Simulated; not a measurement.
# KO12, r2SCAN: a self-consistent calculation at fixed positions

Program: an electronic-structure code (development build), plane waves with its own PAW datasets. The system is an isolated atom, molecule or cluster in a periodic box.

## Input

Lengths are in Å, energies in eV and positions fractional. Keys for the starting density, mixing and convergence are left out.

```yaml
crystal:
  lattice:
    - [16.68039, 0.0, 0.0]
    - [0.0, 16.975212, 0.0]
    - [0.0, 0.0, 16.637613]
  atoms:
    - { symbol: K, position: [0.491357185, 0.496270371, 0.514306746] }
    - { symbol: O, position: [0.331241145, 0.403786402, 0.489838278] }
    - { symbol: O, position: [0.439910207, 0.325488202, 0.574933478] }
    - { symbol: O, position: [0.366467254, 0.448425916, 0.643162211] }
    - { symbol: O, position: [0.594606766, 0.347745132, 0.532399422] }
    - { symbol: O, position: [0.641972095, 0.430652617, 0.4095694] }
    - { symbol: O, position: [0.668758855, 0.472412803, 0.559821424] }
    - { symbol: O, position: [0.446984493, 0.585962117, 0.667907199] }
    - { symbol: O, position: [0.491322656, 0.674511798, 0.554034173] }
    - { symbol: O, position: [0.596756535, 0.599676285, 0.625462356] }
    - { symbol: O, position: [0.379190998, 0.506856574, 0.37171549] }
    - { symbol: O, position: [0.525203849, 0.511567127, 0.332092801] }
    - { symbol: O, position: [0.449147844, 0.631694681, 0.393264911] }
kpoints:
  mp_grid: { grid: [1, 1, 1], shift: [0.0, 0.0, 0.0] }
magnetization:
  spin_polarized: true
scf:
  occupations: { method: gaussian, width: 0.0135 }
hamiltonian:
  pseudopotentials: { kind: paw }
  xc: r2scan
basis:
  ecutwfc: 500
```

## Result

- Free energy: -8306.9772 eV per cell, -638.9982 eV per atom (its zero depends on the PAW datasets)
- Energy extrapolated to zero smearing: -8306.9772 eV per cell
- Valence electrons: 81
- k-points at the start of the run: 1
- Spin: collinear
- Total spin moment of the cell: about 23.0 μB

Electrons near each atom are the smooth valence density's integral over a sphere (radii in Å: K 1.40, O 0.95). The spheres may overlap, only waves up to 11 Å⁻¹ are summed, and the values aren't ionic charges. The spin moments are the program's own, from other spheres that don't overlap.

| Atom | Electrons | Spin moment, μB |
|---|---|---|
| K 1 | 7.78 | -0.01 |
| O 2 | 5.05 | 1.86 |
| O 3 | 5.05 | 1.86 |
| O 4 | 5.06 | 1.85 |
| O 5 | 5.07 | 1.80 |
| O 6 | 5.05 | 1.85 |
| O 7 | 5.06 | 1.82 |
| O 8 | 5.07 | 1.81 |
| O 9 | 5.07 | 1.79 |
| O 10 | 5.06 | 1.82 |
| O 11 | 5.05 | 1.84 |
| O 12 | 5.04 | 1.85 |
| O 13 | 5.04 | 1.86 |

Long-wave Fourier components of the smooth valence density, as its integral over the cell times exp(-iG·r), in electrons:

| h k l | d, Å | Re | Im |
|---|---|---|---|
| 0 1 0 | 16.975 | -65.0 | -2.25 |
| 1 0 0 | 16.680 | -64.8 | -2.96 |
| 0 0 1 | 16.638 | -64.2 | 6.21 |
| 1 1 0 | 11.898 | 51.1 | 0.45 |
| 1 -1 0 | 11.898 | 51.0 | 3.78 |
| 0 1 1 | 11.882 | 50.6 | 1.60 |
| 0 1 -1 | 11.882 | 50.6 | 7.31 |
| 1 0 1 | 11.780 | 51.0 | -3.86 |
| 1 0 -1 | 11.780 | 50.7 | 5.82 |
| 1 1 1 | 9.678 | -39.5 | -2.54 |
| 1 1 -1 | 9.678 | -39.2 | 0.42 |
| 1 -1 1 | 9.678 | -39.2 | 5.40 |
| 1 -1 -1 | 9.678 | -39.0 | -4.77 |
| 0 2 0 | 8.488 | 30.4 | 3.40 |

This state isn't known to be the ground state.
